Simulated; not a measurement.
# Zr8O16, PBE +U: a self-consistent calculation at fixed positions

Program: an electronic-structure code (development build), plane waves with its own PAW datasets. The cell is a crystal's, with a point defect. It was generated, and needn't be a real material.

## Input

Lengths are in Å, energies in eV and positions fractional. Keys for the starting density, mixing and convergence are left out.

```yaml
crystal:
  lattice:
    - [0.0, 5.06460896, 5.06460896]
    - [5.06460896, 0.0, 5.06460896]
    - [5.06460896, 5.06460896, 0.0]
  atoms:
    - { symbol: Zr, position: [0.005686772, 0.005686772, 0.005686772] }
    - { symbol: Zr, position: [0.005686772, 0.005686772, 0.482939685] }
    - { symbol: Zr, position: [0.005686772, 0.482939685, 0.005686772] }
    - { symbol: Zr, position: [0.0, 0.5, 0.5] }
    - { symbol: Zr, position: [0.482939685, 0.005686772, 0.005686772] }
    - { symbol: Zr, position: [0.5, 0.0, 0.5] }
    - { symbol: Zr, position: [0.5, 0.5, 0.0] }
    - { symbol: Zr, position: [0.5, 0.5, 0.5] }
    - { symbol: O, position: [0.125, 0.125, 0.125] }
    - { symbol: O, position: [0.125, 0.125, 0.625] }
    - { symbol: O, position: [0.125, 0.625, 0.125] }
    - { symbol: O, position: [0.125, 0.625, 0.625] }
    - { symbol: O, position: [0.625, 0.125, 0.125] }
    - { symbol: O, position: [0.625, 0.125, 0.625] }
    - { symbol: O, position: [0.625, 0.625, 0.125] }
    - { symbol: O, position: [0.625, 0.625, 0.625] }
    - { symbol: O, position: [0.375, 0.375, 0.375] }
    - { symbol: O, position: [0.375, 0.375, 0.875] }
    - { symbol: O, position: [0.375, 0.875, 0.375] }
    - { symbol: O, position: [0.375, 0.875, 0.875] }
    - { symbol: O, position: [0.875, 0.375, 0.375] }
    - { symbol: O, position: [0.875, 0.375, 0.875] }
    - { symbol: O, position: [0.875, 0.875, 0.375] }
    - { symbol: O, position: [0.875, 0.875, 0.875], spin: 1.0 }
kpoints:
  mp_grid: { grid: [3, 3, 3], shift: [0.0, 0.0, 0.0] }
magnetization:
  spin_polarized: true
scf:
  occupations: { method: fermi_dirac, width: 0.0176 }
hamiltonian:
  pseudopotentials: { kind: paw }
  xc: pbe
  hubbard:
    projectors: all-electron-ortho-atomic
    sites: [{ species: O, l: p, u_eff: 8.08 }]
basis:
  ecutwfc: 420
total_charge: 1
```

## Result

- Free energy: -42550.4647 eV per cell, -1772.9360 eV per atom (its zero depends on the PAW datasets)
- Energy extrapolated to zero smearing: -42550.4647 eV per cell
- Valence electrons: 191
- k-points at the start of the run: 14 (the crystal's symmetry wasn't imposed)
- Spin: collinear
- Total spin moment of the cell: about 1.0 μB

Electrons near each atom are the smooth valence density's integral over a sphere (radii in Å: Zr 1.40, O 0.95). The spheres may overlap, only waves up to 11 Å⁻¹ are summed, and the values aren't ionic charges. The spin moments are the program's own, from other spheres that don't overlap.

| Atom | Electrons | Spin moment, μB |
|---|---|---|
| Zr 1 | 10.03 | 0.00 |
| Zr 2 | 10.03 | 0.00 |
| Zr 3 | 10.03 | 0.00 |
| Zr 4 | 9.99 | 0.00 |
| Zr 5 | 10.03 | 0.00 |
| Zr 6 | 9.99 | 0.00 |
| Zr 7 | 9.99 | 0.00 |
| Zr 8 | 9.99 | 0.00 |
| O 9 | 6.00 | 0.01 |
| O 10 | 5.89 | 0.06 |
| O 11 | 5.90 | 0.00 |
| O 12 | 5.90 | 0.00 |
| O 13 | 5.90 | 0.00 |
| O 14 | 5.90 | 0.00 |
| O 15 | 5.89 | 0.06 |
| O 16 | 5.91 | 0.00 |
| O 17 | 5.91 | 0.01 |
| O 18 | 5.92 | 0.00 |
| O 19 | 5.93 | 0.00 |
| O 20 | 5.93 | 0.00 |
| O 21 | 5.93 | 0.00 |
| O 22 | 5.93 | 0.00 |
| O 23 | 5.92 | 0.00 |
| O 24 | 5.60 | 0.81 |

Long-wave Fourier components of the smooth valence density, as its integral over the cell times exp(-iG·r), in electrons:

| h k l | d, Å | Re | Im |
|---|---|---|---|
| 0 0 1 | 5.848 | -0.17 | -2.08 |
| 0 1 0 | 5.848 | -0.17 | -2.08 |
| 1 0 0 | 5.848 | -0.17 | -2.08 |
| 1 1 1 | 5.848 | 0.17 | -2.08 |
| 0 1 1 | 5.065 | 0.00 | -2.67 |
| 1 0 1 | 5.065 | 0.00 | -2.67 |
| 1 1 0 | 5.065 | 0.00 | -2.54 |
| 0 1 -1 | 3.581 | -0.11 | 0.00 |
| 1 0 -1 | 3.581 | -0.11 | 0.00 |
| 1 1 2 | 3.581 | 0.25 | 0.00 |
| 1 2 1 | 3.581 | 0.10 | 0.00 |
| 1 -1 0 | 3.581 | -0.25 | 0.00 |
| 2 1 1 | 3.581 | 0.10 | 0.00 |
| 0 1 2 | 3.054 | 0.08 | -0.61 |

This state isn't known to be the ground state.
